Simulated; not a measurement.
# RuCaAg2S4, B3LYP: a self-consistent calculation at fixed positions

Program: an electronic-structure code (development build), plane waves with its own PAW datasets. The cell is a known structure type with other elements put in, at an estimated volume. It was generated, and needn't be a real material.

## Input

Lengths are in Å, energies in eV and positions fractional. Keys for the starting density, mixing and convergence are left out.

```yaml
crystal:
  lattice:
    - [0.0, 5.769008, 0.0]
    - [5.769008, 0.0, 0.0]
    - [2.884504, 2.884504, -5.507694]
  atoms:
    - { symbol: Ru, position: [0.0, 0.0, 0.0] }
    - { symbol: Ca, position: [0.5, 0.5, 0.0] }
    - { symbol: Ag, position: [0.25, 0.75, 0.5] }
    - { symbol: Ag, position: [0.75, 0.25, 0.5] }
    - { symbol: S, position: [0.377, 0.377, 0.736] }
    - { symbol: S, position: [0.623, 0.113, 0.264] }
    - { symbol: S, position: [0.887, 0.887, 0.736] }
    - { symbol: S, position: [0.113, 0.623, 0.264] }
kpoints:
  mp_grid: { grid: [2, 2, 2], shift: [0, 0, 0] }
magnetization:
  spin_polarized: false
scf:
  occupations: { method: fermi_dirac, width: 0.038 }
hamiltonian:
  pseudopotentials: { kind: paw }
  xc: b3lyp
basis:
  ecutwfc: 420
```

## Result

The hybrid ran on the mesh above. Its free energy and density were then corrected to a 4×4×3 mesh, by adding the change that a BLYP run showed between the two meshes.

- Free energy: -26551.0636 eV per cell, -3318.8830 eV per atom (its zero depends on the PAW datasets)
- Valence electrons: 88
- k-points at the start of the run: 4
- Spin: not polarised

Electrons near each atom are the smooth valence density's integral over a sphere (radii in Å: Ru 1.40, Ca 1.40, Ag 1.40, S 1.32). The spheres may overlap, only waves up to 11 Å⁻¹ are summed, and the values aren't ionic charges.

| Atom | Electrons |
|---|---|
| Ru 1 | 14.75 |
| Ca 2 | 8.69 |
| Ag 3 | 18.28 |
| Ag 4 | 18.28 |
| S 5 | 5.45 |
| S 6 | 5.45 |
| S 7 | 5.45 |
| S 8 | 5.45 |

Long-wave Fourier components of the smooth valence density, as its integral over the cell times exp(-iG·r), in electrons:

| h k l | d, Å | Re | Im |
|---|---|---|---|
| 0 0 1 | 5.508 | -13.4 | 0.00 |
| 0 1 0 | 5.111 | 5.73 | 0.00 |
| 0 1 1 | 5.111 | 5.73 | 0.00 |
| 1 0 0 | 5.111 | 5.73 | 0.00 |
| 1 0 1 | 5.111 | 5.73 | 0.00 |
| 1 1 1 | 4.079 | -11.4 | 0.00 |
| 1 -1 0 | 4.079 | -11.3 | 0.00 |
| 1 1 0 | 3.278 | 43.1 | 12.3 |
| 1 1 2 | 3.278 | 43.1 | -12.3 |
| 1 -1 1 | 3.278 | 43.1 | 12.3 |
| 1 -1 -1 | 3.278 | 43.1 | -12.3 |
| 0 1 2 | 3.098 | 3.64 | 0.00 |
| 0 1 -1 | 3.098 | 3.64 | 0.00 |
| 1 0 2 | 3.098 | 3.64 | 0.00 |

This state isn't known to be the ground state.
